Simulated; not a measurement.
# Pd2ICl3, PBE: a self-consistent calculation at fixed positions

Program: an electronic-structure code (development build), plane waves with its own PAW datasets. The cell is a crystal's, with a point defect. It was generated, and needn't be a real material.

## Input

Lengths are in Å, energies in eV and positions fractional. Keys for the starting density, mixing and convergence are left out.

```yaml
crystal:
  lattice:
    - [3.896703, -0.002961, -0.000572]
    - [-0.002596, 3.413008, 0.000628]
    - [-0.001653, 0.002068, 11.248117]
  atoms:
    - { symbol: Pd, position: [0.977226, 0.508469, 0.991153] }
    - { symbol: Pd, position: [0.445902, 0.047399, 0.493685] }
    - { symbol: I, position: [0.192293, 0.007877, 0.13769] }
    - { symbol: Cl, position: [0.329051, 0.525499, 0.613342] }
    - { symbol: Cl, position: [0.684399, 0.46636, 0.358871] }
    - { symbol: Cl, position: [0.786823, 0.065353, 0.867398] }
kpoints:
  mp_grid: { grid: [5, 5, 2], shift: [0.0, 0.5, 0.0] }
magnetization:
  spin_polarized: false
scf:
  occupations: { method: fermi_dirac }
  lower_state_search: "off"
hamiltonian:
  pseudopotentials: { kind: paw }
  xc: pbe
basis:
  ecutwfc: 420
```

## Result

- Free energy: -24698.5397 eV per cell, -4116.4233 eV per atom (its zero depends on the PAW datasets)
- Energy extrapolated to zero smearing: -24698.5248 eV per cell
- Valence electrons: 74
- k-points at the start of the run: 26
- Spin: not polarised

Electrons near each atom are the smooth valence density's integral over a sphere (radii in Å: Pd 1.40, I 1.40, Cl 1.28). The spheres may overlap, only waves up to 11 Å⁻¹ are summed, and the values aren't ionic charges.

| Atom | Electrons |
|---|---|
| Pd 1 | 17.51 |
| Pd 2 | 17.43 |
| I 3 | 15.16 |
| Cl 4 | 6.36 |
| Cl 5 | 6.21 |
| Cl 6 | 6.31 |

Long-wave Fourier components of the smooth valence density, as its integral over the cell times exp(-iG·r), in electrons:

| h k l | d, Å | Re | Im |
|---|---|---|---|
| 0 0 1 | 11.248 | 5.78 | -7.95 |
| 0 0 2 | 5.624 | 28.0 | -5.47 |
| 1 0 0 | 3.897 | 2.06 | -9.20 |
| 0 0 3 | 3.749 | -7.42 | -1.22 |
| 1 0 -1 | 3.682 | 37.7 | 3.58 |
| 1 0 1 | 3.682 | 25.4 | 1.18 |
| 0 1 0 | 3.413 | 6.33 | -5.51 |
| 0 1 1 | 3.266 | -9.86 | -3.35 |
| 0 1 -1 | 3.266 | -8.92 | 9.23 |
| 1 0 -2 | 3.203 | 19.7 | -0.15 |
| 1 0 2 | 3.203 | -19.9 | -4.45 |
| 0 1 2 | 2.918 | 0.13 | -9.27 |
| 0 1 -2 | 2.917 | -4.46 | 4.66 |
| 0 0 4 | 2.812 | 3.61 | 4.26 |

This state isn't known to be the ground state.
